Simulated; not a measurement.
# CH4, r2SCAN: a self-consistent calculation at fixed positions

Program: an electronic-structure code (development build), plane waves with its own PAW datasets. The system is an isolated atom, molecule or cluster in a periodic box.

## Input

Lengths are in Å, energies in eV and positions fractional. Keys for the starting density, mixing and convergence are left out.

```yaml
crystal:
  lattice:
    - [10.85297, 0.0, 0.0]
    - [0.0, 10.980111, 0.0]
    - [0.0, 0.0, 10.925474]
  atoms:
    - { symbol: C, position: [0.491649404, 0.519990401, 0.466195548] }
    - { symbol: H, position: [0.477858473, 0.537508188, 0.572145919] }
    - { symbol: H, position: [0.468946124, 0.425725057, 0.4501493] }
    - { symbol: H, position: [0.569287606, 0.537468431, 0.440068794] }
    - { symbol: H, position: [0.430712394, 0.574274943, 0.427854081] }
kpoints:
  mp_grid: { grid: [1, 1, 1], shift: [0.0, 0.0, 0.0] }
magnetization:
  spin_polarized: false
scf:
  occupations: { method: methfessel_paxton, width: 0.0241 }
  lower_state_search: "off"
hamiltonian:
  pseudopotentials: { kind: paw }
  xc: r2scan
basis:
  ecutwfc: 500
```

## Result

- Free energy: -315.5781 eV per cell, -63.1156 eV per atom (its zero depends on the PAW datasets)
- Energy extrapolated to zero smearing: -315.5781 eV per cell
- Valence electrons: 8
- k-points at the start of the run: 1
- Spin: not polarised

Electrons near each atom are the smooth valence density's integral over a sphere (radii in Å: C 1.06, H 0.66). The spheres may overlap, only waves up to 11 Å⁻¹ are summed, and the values aren't ionic charges.

| Atom | Electrons |
|---|---|
| C 1 | 4.86 |
| H 2 | 0.77 |
| H 3 | 0.89 |
| H 4 | 1.14 |
| H 5 | 1.02 |

Long-wave Fourier components of the smooth valence density, as its integral over the cell times exp(-iG·r), in electrons:

| h k l | d, Å | Re | Im |
|---|---|---|---|
| 0 1 0 | 10.980 | -7.44 | 0.93 |
| 0 0 1 | 10.925 | -7.33 | -1.45 |
| 1 0 0 | 10.853 | -7.51 | -0.52 |
| 0 1 1 | 7.745 | 6.96 | 0.50 |
| 0 1 -1 | 7.745 | 6.69 | -2.16 |
| 1 1 0 | 7.719 | 7.05 | -0.40 |
| 1 -1 0 | 7.719 | 6.94 | 1.30 |
| 1 0 1 | 7.700 | 6.81 | 1.80 |
| 1 0 -1 | 7.700 | 6.96 | -0.87 |
| 1 1 1 | 6.304 | -6.52 | -0.88 |
| 1 1 -1 | 6.304 | -6.40 | 1.59 |
| 1 -1 1 | 6.304 | -6.20 | -2.38 |
| 1 -1 -1 | 6.304 | -6.54 | 0.05 |
| 0 2 0 | 5.490 | 5.98 | -1.64 |

This state isn't known to be the ground state.
